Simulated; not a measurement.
# H4O8S2Br, a composed functional: a self-consistent calculation at fixed positions

Program: an electronic-structure code (development build), plane waves with its own PAW datasets. The cell is a crystal's, with a point defect. It was generated, and needn't be a real material.

## Input

Lengths are in Å, energies in eV and positions fractional. Keys for the starting density, mixing and convergence are left out.

```yaml
crystal:
  lattice:
    - [4.450558, 2.570566, 0.088934]
    - [4.518407, -2.686287, 0.046217]
    - [-1.159065, -2.686944, -8.926685]
  atoms:
    - { symbol: H, position: [0.846515, 0.516829, 0.625549] }
    - { symbol: H, position: [0.338921, 0.804773, 0.869048] }
    - { symbol: H, position: [0.178825, 0.464916, 0.378441] }
    - { symbol: H, position: [0.623841, 0.22423, 0.127613] }
    - { symbol: O, position: [0.749225, 0.251566, 0.679723] }
    - { symbol: O, position: [0.583112, 0.920097, 0.830604] }
    - { symbol: O, position: [0.272879, 0.733977, 0.337076] }
    - { symbol: O, position: [0.440737, 0.088726, 0.179783] }
    - { symbol: O, position: [0.873546, 0.69801, 0.63489] }
    - { symbol: O, position: [0.180849, 0.748316, 0.869845] }
    - { symbol: O, position: [0.122669, 0.289642, 0.37149] }
    - { symbol: O, position: [0.825503, 0.253297, 0.128684] }
    - { symbol: S, position: [0.795096, 0.972129, 0.761641] }
    - { symbol: S, position: [0.232683, 0.031377, 0.250578] }
    - { symbol: Br, position: [0.054579, 0.643968, 0.08662] }
kpoints:
  mp_grid: { grid: [4, 4, 2], shift: [0.0, 0.0, 0.0] }
magnetization:
  spin_polarized: false
scf:
  occupations: { method: fermi_dirac }
  lower_state_search: "off"
hamiltonian:
  pseudopotentials: { kind: paw }
  xc: { exchange: slater, correlation: lda }
basis:
  ecutwfc: 420
```

## Result

- Free energy: -8923.7626 eV per cell, -594.9175 eV per atom (its zero depends on the PAW datasets)
- Energy extrapolated to zero smearing: -8923.6714 eV per cell
- Valence electrons: 71
- k-points at the start of the run: 20
- Spin: not polarised

Electrons near each atom are the smooth valence density's integral over a sphere (radii in Å: H 0.66, O 0.95, S 1.32, Br 1.40). The spheres may overlap, only waves up to 11 Å⁻¹ are summed, and the values aren't ionic charges.

| Atom | Electrons |
|---|---|
| H 1 | 0.86 |
| H 2 | 0.95 |
| H 3 | 0.75 |
| H 4 | 0.72 |
| O 5 | 5.72 |
| O 6 | 5.73 |
| O 7 | 5.59 |
| O 8 | 5.72 |
| O 9 | 5.70 |
| O 10 | 5.81 |
| O 11 | 5.68 |
| O 12 | 5.64 |
| S 13 | 7.64 |
| S 14 | 7.10 |
| Br 15 | 5.96 |

Long-wave Fourier components of the smooth valence density, as its integral over the cell times exp(-iG·r), in electrons:

| h k l | d, Å | Re | Im |
|---|---|---|---|
| 0 0 1 | 8.885 | 5.58 | -2.99 |
| 0 1 0 | 4.500 | 8.62 | 3.16 |
| 0 0 2 | 4.443 | -18.3 | -2.69 |
| 1 1 0 | 4.434 | -1.25 | 4.51 |
| 1 0 -1 | 4.426 | 16.6 | 0.39 |
| 0 1 1 | 4.368 | -5.87 | 4.42 |
| 1 0 0 | 4.244 | 7.28 | -0.92 |
| 1 1 -1 | 4.226 | 12.7 | 3.18 |
| 1 1 1 | 3.752 | -6.36 | 5.45 |
| 0 1 -1 | 3.735 | 15.4 | 0.99 |
| 1 0 -2 | 3.729 | -15.4 | 2.17 |
| 0 1 2 | 3.518 | -21.1 | 5.11 |
| 1 0 1 | 3.423 | -19.5 | -0.20 |
| 1 1 -2 | 3.400 | -3.71 | -0.56 |

This state isn't known to be the ground state.
